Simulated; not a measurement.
# Be3F6, PBE: a self-consistent calculation at fixed positions

Program: an electronic-structure code (development build), plane waves with its own PAW datasets. The cell is strained, with displaced atoms. It was generated, and needn't be a real material.

## Input

Lengths are in Å, energies in eV and positions fractional. Keys for the starting density, mixing and convergence are left out.

```yaml
crystal:
  lattice:
    - [2.38846, 4.116703, 0.002335]
    - [-2.371291, 4.10679, -0.007493]
    - [0.010791, -0.00327, 5.181094]
  atoms:
    - { symbol: Be, position: [0.536522, 0.498891, 0.014835] }
    - { symbol: Be, position: [0.473141, 0.031731, 0.304617] }
    - { symbol: Be, position: [0.989591, 0.532919, 0.682598] }
    - { symbol: F, position: [0.213074, 0.229421, 0.494822] }
    - { symbol: F, position: [0.787961, 0.384973, 0.816928] }
    - { symbol: F, position: [0.549158, 0.246647, 0.161786] }
    - { symbol: F, position: [0.819367, 0.810224, 0.480005] }
    - { symbol: F, position: [0.172542, 0.566227, 0.846325] }
    - { symbol: F, position: [0.459136, 0.767471, 0.157081] }
kpoints:
  mp_grid: { grid: [4, 5, 4], shift: [0.5, 0.5, 0.5] }
magnetization:
  spin_polarized: false
scf:
  occupations: { method: fermi_dirac }
  lower_state_search: "off"
hamiltonian:
  pseudopotentials: { kind: paw }
  xc: pbe
basis:
  ecutwfc: 420
```

## Result

- Free energy: -5138.8501 eV per cell, -570.9833 eV per atom (its zero depends on the PAW datasets)
- Energy extrapolated to zero smearing: -5138.8501 eV per cell
- Valence electrons: 48
- k-points at the start of the run: 40
- Spin: not polarised

Electrons near each atom are the smooth valence density's integral over a sphere (radii in Å: Be 1.31, F 0.96). The spheres may overlap, only waves up to 11 Å⁻¹ are summed, and the values aren't ionic charges.

| Atom | Electrons |
|---|---|
| Be 1 | 7.73 |
| Be 2 | 6.38 |
| Be 3 | 7.07 |
| F 4 | 6.84 |
| F 5 | 6.85 |
| F 6 | 6.93 |
| F 7 | 6.79 |
| F 8 | 6.90 |
| F 9 | 6.92 |

Long-wave Fourier components of the smooth valence density, as its integral over the cell times exp(-iG·r), in electrons:

| h k l | d, Å | Re | Im |
|---|---|---|---|
| 0 0 1 | 5.181 | 0.59 | -0.77 |
| 1 0 0 | 4.127 | -4.19 | 0.55 |
| 0 1 0 | 4.112 | -7.27 | -2.03 |
| 1 1 0 | 4.112 | -5.78 | 2.90 |
| 1 0 1 | 3.233 | -8.37 | 13.5 |
| 0 1 -1 | 3.228 | -9.40 | 10.3 |
| 1 0 -1 | 3.223 | -7.84 | -13.3 |
| 1 1 -1 | 3.223 | 12.1 | -1.96 |
| 1 1 1 | 3.219 | 12.6 | -0.68 |
| 0 1 1 | 3.214 | -5.96 | -9.71 |
| 0 0 2 | 2.591 | 0.42 | 0.82 |
| 1 -1 0 | 2.380 | -1.57 | 0.12 |
| 2 1 0 | 2.380 | -3.21 | 6.78 |
| 1 2 0 | 2.371 | -3.45 | -1.41 |

This state isn't known to be the ground state.
